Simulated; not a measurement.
# Cu2Cd2F8, PBE +U: a self-consistent calculation at fixed positions

Program: an electronic-structure code (development build), plane waves with its own PAW datasets. The cell is a crystal's, with a point defect. It was generated, and needn't be a real material.

## Input

Lengths are in Å, energies in eV and positions fractional. Keys for the starting density, mixing and convergence are left out.

```yaml
crystal:
  lattice:
    - [-0.043537, 5.349274, 0.071818]
    - [5.413188, -0.043537, -0.0364]
    - [2.720078, 2.583314, -5.241329]
  atoms:
    - { symbol: Cu, position: [0.265125, 0.267786, 0.494495], spin: 1.0 }
    - { symbol: Cd, position: [0.735297, 0.740259, 0.516865], spin: 0.0 }
    - { symbol: Cd, position: [0.520535, 0.045884, 0.983018], spin: 0.0 }
    - { symbol: Cu, position: [0.000441, 0.488076, 0.98702], spin: -1.0 }
    - { symbol: F, position: [0.791515, 0.307475, 0.736158], spin: 0.0 }
    - { symbol: F, position: [0.274395, 0.433614, 0.74756], spin: 0.0 }
    - { symbol: F, position: [0.44461, 0.929322, 0.774976], spin: 0.0 }
    - { symbol: F, position: [0.971492, 0.804437, 0.739048], spin: 0.0 }
    - { symbol: F, position: [0.700605, 0.569535, 0.241156], spin: 0.0 }
    - { symbol: F, position: [0.187613, 0.708216, 0.258595], spin: 0.0 }
    - { symbol: F, position: [0.050175, 0.18206, 0.256401], spin: 0.0 }
    - { symbol: F, position: [0.54509, 0.048201, 0.299248], spin: 0.0 }
kpoints:
  mp_grid: { grid: [4, 4, 4], shift: [0.0, 0.5, 0.5] }
magnetization:
  spin_polarized: true
scf:
  occupations: { method: methfessel_paxton, width: 0.2921 }
hamiltonian:
  pseudopotentials: { kind: paw }
  xc: pbe
  hubbard:
    projectors: all-electron-ortho-atomic
    sites: [{ species: Cu, l: d, u: 7.69, j: 0.65 }]
basis:
  ecutwfc: 420
```

## Result

- Free energy: -36219.2687 eV per cell, -3018.2724 eV per atom (its zero depends on the PAW datasets)
- Energy extrapolated to zero smearing: -36219.2609 eV per cell
- Valence electrons: 134
- k-points at the start of the run: 32
- Spin: collinear
- Total spin moment of the cell: about -0.1 μB

Electrons near each atom are the smooth valence density's integral over a sphere (radii in Å: Cu 1.40, Cd 1.40, F 0.96). The spheres may overlap, only waves up to 11 Å⁻¹ are summed, and the values aren't ionic charges. The spin moments are the program's own, from other spheres that don't overlap.

| Atom | Electrons | Spin moment, μB |
|---|---|---|
| Cu 1 | 17.81 | 0.54 |
| Cd 2 | 18.51 | 0.00 |
| Cd 3 | 19.88 | 0.08 |
| Cu 4 | 19.06 | -0.76 |
| F 5 | 6.91 | 0.04 |
| F 6 | 6.73 | -0.02 |
| F 7 | 6.76 | 0.07 |
| F 8 | 6.71 | -0.05 |
| F 9 | 6.67 | -0.04 |
| F 10 | 6.66 | 0.07 |
| F 11 | 6.69 | -0.03 |
| F 12 | 6.70 | 0.04 |

Long-wave Fourier components of the smooth valence density, as its integral over the cell times exp(-iG·r), in electrons:

| h k l | d, Å | Re | Im |
|---|---|---|---|
| 0 0 1 | 5.257 | -2.48 | 4.51 |
| 0 1 1 | 4.838 | 0.35 | -5.60 |
| 1 0 0 | 4.818 | -1.56 | 0.85 |
| 0 1 0 | 4.787 | -2.38 | -4.48 |
| 1 0 1 | 4.716 | 1.74 | 1.33 |
| 1 -1 0 | 3.834 | -9.45 | -1.57 |
| 1 1 1 | 3.774 | -8.43 | -1.73 |
| 1 -1 -1 | 3.141 | -54.5 | 2.00 |
| 1 1 0 | 3.080 | -54.9 | 4.45 |
| 1 -1 1 | 3.057 | -54.8 | -5.20 |
| 1 1 2 | 3.052 | -56.7 | -0.66 |
| 1 0 -1 | 2.968 | 4.76 | 2.20 |
| 0 1 2 | 2.960 | 1.06 | -1.54 |
| 0 1 -1 | 2.925 | 0.43 | -1.83 |

This state isn't known to be the ground state.
